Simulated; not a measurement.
# Fe4C4O12, PBE +U: a self-consistent calculation at fixed positions

Program: an electronic-structure code (development build), plane waves with its own PAW datasets. The cell matches entry 9015604 of the Crystallography Open Database, at 1.010 times its volume per atom.

## Input

Lengths are in Å, energies in eV and positions fractional. Keys for the starting density, mixing and convergence are left out.

```yaml
crystal:
  lattice:
    - [4.53748285, 2.61972169, 8.96194495]
    - [-2.26874142, 1.30986085, 4.48097248]
    - [0.0, -2.61972169, 4.48097248]
  atoms:
    - { symbol: Fe, position: [0.0, 0.0, 0.0] }
    - { symbol: Fe, position: [0.5, 0.0, 0.0] }
    - { symbol: Fe, position: [0.25, 0.5, 0.5] }
    - { symbol: Fe, position: [0.75, 0.5, 0.5] }
    - { symbol: C, position: [0.125, 0.25, 0.25] }
    - { symbol: C, position: [0.625, 0.25, 0.25] }
    - { symbol: C, position: [0.375, 0.75, 0.75] }
    - { symbol: C, position: [0.875, 0.75, 0.75] }
    - { symbol: O, position: [0.265, 0.97, 0.25] }
    - { symbol: O, position: [0.765, 0.97, 0.25] }
    - { symbol: O, position: [0.125, 0.53, 0.97] }
    - { symbol: O, position: [0.625, 0.53, 0.97] }
    - { symbol: O, position: [0.485, 0.25, 0.53] }
    - { symbol: O, position: [0.985, 0.25, 0.53] }
    - { symbol: O, position: [0.235, 0.03, 0.75] }
    - { symbol: O, position: [0.735, 0.03, 0.75] }
    - { symbol: O, position: [0.375, 0.47, 0.03] }
    - { symbol: O, position: [0.875, 0.47, 0.03] }
    - { symbol: O, position: [0.015, 0.75, 0.47] }
    - { symbol: O, position: [0.515, 0.75, 0.47] }
kpoints:
  mp_grid: { grid: [3, 5, 5], shift: [0.0, 0.5, 0.5] }
magnetization:
  spin_polarized: true
scf:
  occupations: { method: fermi_dirac }
hamiltonian:
  pseudopotentials: { kind: paw }
  xc: pbe
  hubbard:
    projectors: all-electron-ortho-atomic
    sites: [{ species: Fe, l: d, u_eff: 3.01 }]
total_charge: 2
basis:
  ecutwfc: 420
```

## Result

- Free energy: -25745.9945 eV per cell, -1287.2997 eV per atom (its zero depends on the PAW datasets)
- Energy extrapolated to zero smearing: -25745.8650 eV per cell
- Valence electrons: 150
- k-points at the start of the run: 38 (the crystal's symmetry wasn't imposed)
- Spin: collinear
- Total spin moment of the cell: about 0.0 μB

Electrons near each atom are the smooth valence density's integral over a sphere (radii in Å: Fe 1.40, C 1.06, O 0.95). The spheres may overlap, only waves up to 11 Å⁻¹ are summed, and the values aren't ionic charges. The spin moments are the program's own, from other spheres that don't overlap.

| Atom | Electrons | Spin moment, μB |
|---|---|---|
| Fe 1 | 15.88 | 3.65 |
| Fe 2 | 15.88 | 3.65 |
| Fe 3 | 15.88 | -3.64 |
| Fe 4 | 15.88 | -3.64 |
| C 5 | 6.12 | 0.00 |
| C 6 | 6.12 | 0.00 |
| C 7 | 6.12 | 0.00 |
| C 8 | 6.12 | 0.00 |
| O 9 | 6.05 | 0.00 |
| O 10 | 6.05 | 0.00 |
| O 11 | 6.05 | 0.00 |
| O 12 | 6.05 | 0.00 |
| O 13 | 6.05 | 0.00 |
| O 14 | 6.05 | 0.00 |
| O 15 | 6.05 | 0.00 |
| O 16 | 6.05 | 0.00 |
| O 17 | 6.05 | 0.00 |
| O 18 | 6.05 | 0.00 |
| O 19 | 6.05 | 0.00 |
| O 20 | 6.05 | 0.00 |

Long-wave Fourier components of the smooth valence density, as its integral over the cell times exp(-iG·r), in electrons:

| h k l | d, Å | Re | Im |
|---|---|---|---|
| 2 1 0 | 3.392 | 26.8 | 0.00 |
| 0 1 1 | 3.392 | 26.8 | 0.00 |
| 2 0 1 | 3.392 | 26.7 | 0.00 |
| 2 1 2 | 2.554 | 57.2 | 0.00 |
| 2 2 1 | 2.554 | 57.4 | 0.00 |
| 4 1 1 | 2.554 | 57.1 | 0.00 |
| 0 1 -1 | 2.269 | 24.2 | 0.00 |
| 2 0 -1 | 2.269 | 24.2 | 0.00 |
| 2 -1 0 | 2.269 | 24.2 | 0.00 |
| 4 2 2 | 2.240 | -10.3 | 0.00 |
| 4 2 1 | 2.219 | 0.15 | 0.00 |
| 2 2 2 | 2.219 | -0.15 | 0.00 |
| 2 2 0 | 2.024 | -28.8 | 0.00 |
| 2 0 2 | 2.024 | 28.9 | 0.00 |

This state isn't known to be the ground state.
